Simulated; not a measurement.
# YbC2N2, a composed functional: a self-consistent calculation at fixed positions

Program: an electronic-structure code (development build), plane waves with its own PAW datasets. The system is an isolated atom, molecule or cluster in a periodic box.

## Input

Lengths are in Å, energies in eV and positions fractional. Keys for the starting density, mixing and convergence are left out.

```yaml
crystal:
  lattice:
    - [9.630795, 0.0, 0.0]
    - [0.0, 10.936555, 0.0]
    - [0.0, 0.0, 12.985805]
  atoms:
    - { symbol: Yb, position: [0.584083719, 0.366258316, 0.415777863] }
    - { symbol: C, position: [0.47587117, 0.545915295, 0.332023362] }
    - { symbol: "N", position: [0.415916281, 0.633741684, 0.308460224] }
    - { symbol: C, position: [0.548892511, 0.371107328, 0.598733061] }
    - { symbol: "N", position: [0.537616396, 0.366753344, 0.691539776] }
kpoints:
  mp_grid: { grid: [1, 1, 1], shift: [0.0, 0.0, 0.0] }
magnetization:
  spin_polarized: false
scf:
  occupations: { method: fermi_dirac }
  lower_state_search: "off"
hamiltonian:
  pseudopotentials: { kind: paw }
  xc: { exchange: slater, correlation: pbe }
basis:
  ecutwfc: 420
```

## Result

- Free energy: -14682.7096 eV per cell, -2936.5419 eV per atom (its zero depends on the PAW datasets)
- Energy extrapolated to zero smearing: -14682.7059 eV per cell
- Valence electrons: 42
- k-points at the start of the run: 1
- Spin: not polarised

Electrons near each atom are the smooth valence density's integral over a sphere (radii in Å: Yb 1.40, C 1.06, N 1.02). The spheres may overlap, only waves up to 11 Å⁻¹ are summed, and the values aren't ionic charges.

| Atom | Electrons |
|---|---|
| Yb 1 | 22.05 |
| C 2 | 4.56 |
| N 3 | 5.20 |
| C 4 | 4.39 |
| N 5 | 5.06 |

Long-wave Fourier components of the smooth valence density, as its integral over the cell times exp(-iG·r), in electrons:

| h k l | d, Å | Re | Im |
|---|---|---|---|
| 0 0 1 | 12.986 | -28.5 | -12.5 |
| 0 1 0 | 10.937 | -28.4 | -18.3 |
| 1 0 0 | 9.631 | -36.1 | 10.4 |
| 0 1 1 | 8.365 | 20.4 | 24.9 |
| 0 1 -1 | 8.365 | 17.7 | 6.70 |
| 1 0 1 | 7.736 | 25.2 | 0.55 |
| 1 0 -1 | 7.736 | 23.4 | -19.8 |
| 1 1 0 | 7.228 | 36.3 | 9.18 |
| 1 -1 0 | 7.228 | 12.8 | -22.4 |
| 0 0 2 | 6.493 | 2.72 | 18.1 |
| 1 1 1 | 6.315 | -26.9 | -19.3 |
| 1 1 -1 | 6.315 | -22.8 | 4.81 |
| 1 -1 1 | 6.315 | -6.82 | 16.7 |
| 1 -1 -1 | 6.315 | -8.81 | 22.6 |

This state isn't known to be the ground state.
